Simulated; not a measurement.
# In2AgTe4, PBE: a self-consistent calculation at fixed positions

Program: an electronic-structure code (development build), plane waves with its own PAW datasets. The cell is a known structure type with other elements put in, then strained and with its atoms displaced. It was generated, and needn't be a real material.

## Input

Lengths are in Å, energies in eV and positions fractional. Keys for the starting density, mixing and convergence are left out.

```yaml
crystal:
  lattice:
    - [0.120839, 5.844215, -0.002758]
    - [6.214736, 0.120839, -0.155561]
    - [3.323298, 2.985284, -6.276432]
  atoms:
    - { symbol: In, position: [0.497496, 0.500649, 0.01133] }
    - { symbol: In, position: [0.757832, 0.250696, 0.494304] }
    - { symbol: Ag, position: [0.007748, 0.011942, 0.99188] }
    - { symbol: Te, position: [0.367386, 0.381658, 0.747225] }
    - { symbol: Te, position: [0.62265, 0.138694, 0.25233] }
    - { symbol: Te, position: [0.886248, 0.875691, 0.744553] }
    - { symbol: Te, position: [0.123088, 0.62021, 0.248156] }
kpoints:
  mp_grid: { grid: [4, 4, 3], shift: [0.5, 0.0, 0.5] }
magnetization:
  spin_polarized: false
scf:
  occupations: { method: fermi_dirac }
  lower_state_search: "off"
hamiltonian:
  pseudopotentials: { kind: paw }
  xc: pbe
basis:
  ecutwfc: 420
```

## Result

- Free energy: -46705.6692 eV per cell, -6672.2385 eV per atom (its zero depends on the PAW datasets)
- Energy extrapolated to zero smearing: -46705.6043 eV per cell
- Valence electrons: 109
- k-points at the start of the run: 24
- Spin: not polarised

Electrons near each atom are the smooth valence density's integral over a sphere (radii in Å: In 1.40, Ag 1.40, Te 1.40). The spheres may overlap, only waves up to 11 Å⁻¹ are summed, and the values aren't ionic charges.

| Atom | Electrons |
|---|---|
| In 1 | 11.75 |
| In 2 | 11.74 |
| Ag 3 | 18.23 |
| Te 4 | 14.18 |
| Te 5 | 14.29 |
| Te 6 | 14.23 |
| Te 7 | 14.30 |

Long-wave Fourier components of the smooth valence density, as its integral over the cell times exp(-iG·r), in electrons:

| h k l | d, Å | Re | Im |
|---|---|---|---|
| 0 0 1 | 6.191 | 16.2 | -0.32 |
| 0 1 1 | 5.662 | 3.80 | 12.0 |
| 0 1 0 | 5.439 | 4.38 | -12.5 |
| 1 0 0 | 5.284 | 7.46 | 8.35 |
| 1 0 1 | 5.281 | 6.93 | -9.10 |
| 1 1 1 | 4.341 | 15.2 | -1.71 |
| 1 -1 0 | 4.170 | 15.0 | 0.30 |
| 1 1 2 | 3.614 | 31.5 | -44.6 |
| 0 1 2 | 3.519 | 7.98 | -6.06 |
| 1 -1 -1 | 3.515 | 31.6 | -42.7 |
| 1 1 0 | 3.498 | 31.8 | 40.3 |
| 1 -1 1 | 3.406 | 28.8 | 42.1 |
| 1 0 -1 | 3.372 | 3.86 | -11.4 |
| 1 0 2 | 3.370 | 4.26 | 10.1 |

This state isn't known to be the ground state.
